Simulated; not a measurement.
# Mo4Mg4Co4, a composed functional: a self-consistent calculation at fixed positions

Program: an electronic-structure code (development build), plane waves with its own PAW datasets. The cell is a known structure type with other elements put in, at an estimated volume. It was generated, and needn't be a real material.

## Input

Lengths are in Å, energies in eV and positions fractional. Keys for the starting density, mixing and convergence are left out.

```yaml
crystal:
  lattice:
    - [6.206404, 0.0, 0.0]
    - [0.0, 3.494008, 0.0]
    - [0.0, 0.0, 7.171797]
  atoms:
    - { symbol: Mo, position: [0.0271, 0.25, 0.1733] }
    - { symbol: Mo, position: [0.4729, 0.75, 0.6733] }
    - { symbol: Mo, position: [0.5271, 0.25, 0.3267] }
    - { symbol: Mo, position: [0.9729, 0.75, 0.8267] }
    - { symbol: Mg, position: [0.2705, 0.25, 0.8614] }
    - { symbol: Mg, position: [0.2295, 0.75, 0.3614] }
    - { symbol: Mg, position: [0.7705, 0.25, 0.6386] }
    - { symbol: Mg, position: [0.7295, 0.75, 0.1386] }
    - { symbol: Co, position: [0.1478, 0.25, 0.5556] }
    - { symbol: Co, position: [0.3522, 0.75, 0.0556] }
    - { symbol: Co, position: [0.6478, 0.25, 0.9444] }
    - { symbol: Co, position: [0.8522, 0.75, 0.4444] }
kpoints:
  mp_grid: { grid: [3, 5, 3], shift: [0.5, 0.5, 0.5] }
magnetization:
  spin_polarized: false
scf:
  occupations: { method: cold, width: 0.012 }
  lower_state_search: "off"
hamiltonian:
  pseudopotentials: { kind: paw }
  xc: { exchange: r2scan, correlation: pbe }
basis:
  ecutwfc: 500
```

## Result

- Free energy: -48085.0671 eV per cell, -4007.0889 eV per atom (its zero depends on the PAW datasets)
- Energy extrapolated to zero smearing: -48085.0669 eV per cell
- Valence electrons: 164
- k-points at the start of the run: 12
- Spin: not polarised

Electrons near each atom are the smooth valence density's integral over a sphere (radii in Å: Mo 1.40, Mg 1.40, Co 1.39). The spheres may overlap, only waves up to 11 Å⁻¹ are summed, and the values aren't ionic charges.

| Atom | Electrons |
|---|---|
| Mo 1 | 12.58 |
| Mo 2 | 12.58 |
| Mo 3 | 12.58 |
| Mo 4 | 12.58 |
| Mg 5 | 10.16 |
| Mg 6 | 10.16 |
| Mg 7 | 10.16 |
| Mg 8 | 10.16 |
| Co 9 | 16.99 |
| Co 10 | 16.99 |
| Co 11 | 16.99 |
| Co 12 | 16.99 |

Long-wave Fourier components of the smooth valence density, as its integral over the cell times exp(-iG·r), in electrons:

| h k l | d, Å | Re | Im |
|---|---|---|---|
| 1 0 1 | 4.693 | -16.7 | 0.00 |
| 1 0 -1 | 4.693 | -16.7 | 0.00 |
| 0 0 2 | 3.586 | 16.0 | 0.00 |
| 0 1 1 | 3.141 | 11.6 | 0.00 |
| 0 1 -1 | 3.141 | -11.6 | 0.00 |
| 1 0 2 | 3.105 | -2.46 | 0.00 |
| 1 0 -2 | 3.105 | 2.46 | 0.00 |
| 2 0 0 | 3.103 | -12.8 | 0.00 |
| 2 0 1 | 2.848 | 2.11 | 0.00 |
| 2 0 -1 | 2.848 | -2.11 | 0.00 |
| 1 1 1 | 2.803 | 16.8 | 0.00 |
| 1 1 -1 | 2.803 | 16.8 | 0.00 |
| 1 -1 1 | 2.803 | -16.8 | 0.00 |
| 1 -1 -1 | 2.803 | -16.8 | 0.00 |

This state isn't known to be the ground state.
